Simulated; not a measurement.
# Ta2O2Br2I, r2SCAN with spin-orbit coupling: a self-consistent calculation at fixed positions

Program: an electronic-structure code (development build), plane waves with its own PAW datasets. The cell is a crystal's, with a point defect. It was generated, and needn't be a real material.

## Input

Lengths are in Å, energies in eV and positions fractional. Keys for the starting density, mixing and convergence are left out.

```yaml
crystal:
  lattice:
    - [3.976243, -0.019797, 0.018779]
    - [-0.017655, 3.676264, -0.021707]
    - [0.040113, -0.051993, 8.589145]
  atoms:
    - { symbol: Ta, position: [0.999857, 0.508924, 0.114298] }
    - { symbol: Ta, position: [0.502491, 0.99356, 0.887299] }
    - { symbol: O, position: [0.003467, 0.011127, 0.977504] }
    - { symbol: O, position: [0.504526, 0.505016, 0.017754] }
    - { symbol: Br, position: [0.997346, 0.99931, 0.339446] }
    - { symbol: Br, position: [0.488077, 0.504397, 0.663567] }
    - { symbol: I, position: [0.024111, 0.509449, 0.491022] }
kpoints:
  mp_grid: { grid: [5, 5, 2], shift: [0.5, 0.0, 0.0] }
magnetization:
  noncollinear: true
  spin_orbit: true
scf:
  occupations: { method: fermi_dirac }
hamiltonian:
  pseudopotentials: { kind: paw_fr }
  xc: r2scan
total_charge: -1
basis:
  ecutwfc: 500
```

## Result

- Free energy: -34049.1805 eV per cell, -4864.1686 eV per atom (its zero depends on the PAW datasets)
- Energy extrapolated to zero smearing: -34049.0728 eV per cell
- Valence electrons: 70
- k-points at the start of the run: 26
- Spin: spinor wavefunctions, with every site's spin moment under 0.01 μB

Electrons near each atom are the smooth valence density's integral over a sphere (radii in Å: Ta 1.40, O 0.95, Br 1.40, I 1.40). The spheres may overlap, only waves up to 11 Å⁻¹ are summed, and the values aren't ionic charges.

| Atom | Electrons |
|---|---|
| Ta 1 | 11.37 |
| Ta 2 | 11.38 |
| O 3 | 5.83 |
| O 4 | 5.83 |
| Br 5 | 7.03 |
| Br 6 | 6.62 |
| I 7 | 15.98 |

Long-wave Fourier components of the smooth valence density, as its integral over the cell times exp(-iG·r), in electrons:

| h k l | d, Å | Re | Im |
|---|---|---|---|
| 0 0 1 | 8.588 | 6.97 | -0.75 |
| 0 0 2 | 4.294 | 21.2 | 1.74 |
| 1 0 0 | 3.976 | 12.3 | -1.92 |
| 0 1 0 | 3.676 | -11.8 | 1.42 |
| 1 0 1 | 3.621 | -11.6 | -14.2 |
| 1 0 -1 | 3.595 | -11.8 | 18.1 |
| 0 1 -1 | 3.394 | 11.0 | -6.09 |
| 0 1 1 | 3.365 | 11.2 | 5.37 |
| 1 0 2 | 2.931 | 9.56 | -5.97 |
| 1 0 -2 | 2.904 | 9.63 | 3.16 |
| 0 0 3 | 2.863 | -3.02 | -1.30 |
| 0 1 -2 | 2.809 | -9.53 | -16.9 |
| 0 1 2 | 2.776 | -9.04 | 17.5 |
| 1 -1 0 | 2.712 | -7.89 | 1.33 |

A later search on this cell and these settings reached a lower state, so the state above isn't the ground state.
